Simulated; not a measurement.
# Ag2Er2, PBE: a self-consistent calculation at fixed positions

Program: an electronic-structure code (development build), plane waves with its own PAW datasets. The cell matches entry 1509303 of the Crystallography Open Database, at 1.031 times its volume per atom.

## Input

Lengths are in Å, energies in eV and positions fractional. Keys for the starting density, mixing and convergence are left out.

```yaml
crystal:
  lattice:
    - [3.61084745, 0.0, 0.0]
    - [0.0, 3.61084745, 0.0]
    - [0.0, 0.0, 7.22169491]
  atoms:
    - { symbol: Ag, position: [0.0, 0.0, 0.0] }
    - { symbol: Ag, position: [0.0, 0.0, 0.5] }
    - { symbol: Er, position: [0.5, 0.5, 0.25], spin: 3.0 }
    - { symbol: Er, position: [0.5, 0.5, 0.75], spin: -3.0 }
kpoints:
  mp_grid: { grid: [5, 5, 3], shift: [0.0, 0.0, 0.5] }
magnetization:
  spin_polarized: true
scf:
  occupations: { method: fermi_dirac, width: 0.0632 }
hamiltonian:
  pseudopotentials: { kind: paw }
  xc: pbe
basis:
  ecutwfc: 420
```

## Result

- Free energy: -39357.0483 eV per cell, -9839.2621 eV per atom (its zero depends on the PAW datasets)
- Energy extrapolated to zero smearing: -39356.9720 eV per cell
- Valence electrons: 82
- k-points at the start of the run: 38 (the crystal's symmetry wasn't imposed)
- Spin: collinear
- Total spin moment of the cell: about 0.0 μB

Electrons near each atom are the smooth valence density's integral over a sphere (radii in Å: Ag 1.40, Er 1.40). The spheres may overlap, only waves up to 11 Å⁻¹ are summed, and the values aren't ionic charges. The spin moments are the program's own, from other spheres that don't overlap.

| Atom | Electrons | Spin moment, μB |
|---|---|---|
| Ag 1 | 18.13 | 0.00 |
| Ag 2 | 18.13 | 0.00 |
| Er 3 | 19.89 | 2.53 |
| Er 4 | 19.89 | -2.53 |

Long-wave Fourier components of the smooth valence density, as its integral over the cell times exp(-iG·r), in electrons:

| h k l | d, Å | Re | Im |
|---|---|---|---|
| 0 0 2 | 3.611 | -3.72 | 0.00 |
| 0 1 0 | 3.611 | -3.72 | 0.00 |
| 1 0 0 | 3.611 | -3.72 | 0.00 |
| 0 1 2 | 2.553 | 47.8 | 0.00 |
| 0 1 -2 | 2.553 | 47.8 | 0.00 |
| 1 0 2 | 2.553 | 47.8 | 0.00 |
| 1 0 -2 | 2.553 | 47.8 | 0.00 |
| 1 1 0 | 2.553 | 47.8 | 0.00 |
| 1 -1 0 | 2.553 | 47.8 | 0.00 |
| 1 1 2 | 2.085 | -4.09 | 0.00 |
| 1 1 -2 | 2.085 | -4.09 | 0.00 |
| 1 -1 2 | 2.085 | -4.09 | 0.00 |
| 1 -1 -2 | 2.085 | -4.09 | 0.00 |
| 0 0 4 | 1.805 | 32.2 | 0.00 |

This state isn't known to be the ground state. An open f shell has many self-consistent states, and a run often ends in a higher one.
